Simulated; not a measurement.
# Fe2F4, PBE +U: a self-consistent calculation at fixed positions

Program: an electronic-structure code (development build), plane waves with its own PAW datasets. The cell is a known structure type with other elements put in, at an estimated volume. It was generated, and needn't be a real material.

## Input

Lengths are in Å, energies in eV and positions fractional. Keys for the starting density, mixing and convergence are left out.

```yaml
crystal:
  lattice:
    - [2.399723, 2.399723, 4.799446]
    - [-2.399723, 2.399723, 0.0]
    - [2.399723, 2.399723, 0.0]
  atoms:
    - { symbol: Fe, position: [0.0, 0.0, 0.0], spin: 4.0 }
    - { symbol: Fe, position: [0.5, 0.5, 0.0], spin: 4.0 }
    - { symbol: F, position: [0.25, 0.0, 0.25], spin: 0.0 }
    - { symbol: F, position: [0.75, 0.5, 0.25], spin: 0.0 }
    - { symbol: F, position: [0.25, 0.5, 0.75], spin: 0.0 }
    - { symbol: F, position: [0.75, 0.0, 0.75], spin: 0.0 }
kpoints:
  mp_grid: { grid: [4, 5, 6], shift: [0.5, 0.0, 0.5] }
magnetization:
  spin_polarized: true
scf:
  occupations: { method: gaussian, width: 0.0202 }
hamiltonian:
  pseudopotentials: { kind: paw }
  xc: pbe
  hubbard:
    projectors: all-electron-ortho-atomic
    sites: [{ species: Fe, l: d, u_eff: 2.58 }]
    double_counting: amf
basis:
  ecutwfc: 420
```

## Result

- Free energy: -12195.2603 eV per cell, -2032.5434 eV per atom (its zero depends on the PAW datasets)
- Energy extrapolated to zero smearing: -12195.2603 eV per cell
- Valence electrons: 60
- k-points at the start of the run: 60 (the crystal's symmetry wasn't imposed)
- Spin: collinear, with every site's spin moment under 0.01 μB

Electrons near each atom are the smooth valence density's integral over a sphere (radii in Å: Fe 1.40, F 0.96). The spheres may overlap, only waves up to 11 Å⁻¹ are summed, and the values aren't ionic charges.

| Atom | Electrons |
|---|---|
| Fe 1 | 15.69 |
| Fe 2 | 15.69 |
| F 3 | 6.80 |
| F 4 | 6.80 |
| F 5 | 6.80 |
| F 6 | 6.80 |

Long-wave Fourier components of the smooth valence density, as the integral over the cell of the density times exp(-iG·r), in electrons:

| h k l | d, Å | Re | Im |
|---|---|---|---|
| 0 0 1 | 2.771 | 21.7 | 0.00 |
| 1 1 0 | 2.771 | 21.7 | 0.00 |
| 1 -1 0 | 2.771 | 21.7 | 0.00 |
| 2 0 1 | 2.771 | 21.7 | 0.00 |
| 1 1 1 | 2.400 | 0.80 | 0.00 |
| 1 -1 1 | 2.400 | 0.78 | 0.00 |
| 2 0 0 | 2.400 | 0.76 | 0.00 |
| 0 2 0 | 1.697 | 27.3 | 0.00 |
| 1 1 -1 | 1.697 | 27.1 | 0.00 |
| 1 -1 -1 | 1.697 | 27.3 | 0.00 |
| 2 0 2 | 1.697 | 27.3 | 0.00 |
| 3 1 1 | 1.697 | 27.3 | 0.00 |
| 3 -1 1 | 1.697 | 27.1 | 0.00 |
| 0 2 1 | 1.447 | 11.4 | 0.00 |

This state isn't known to be the ground state.
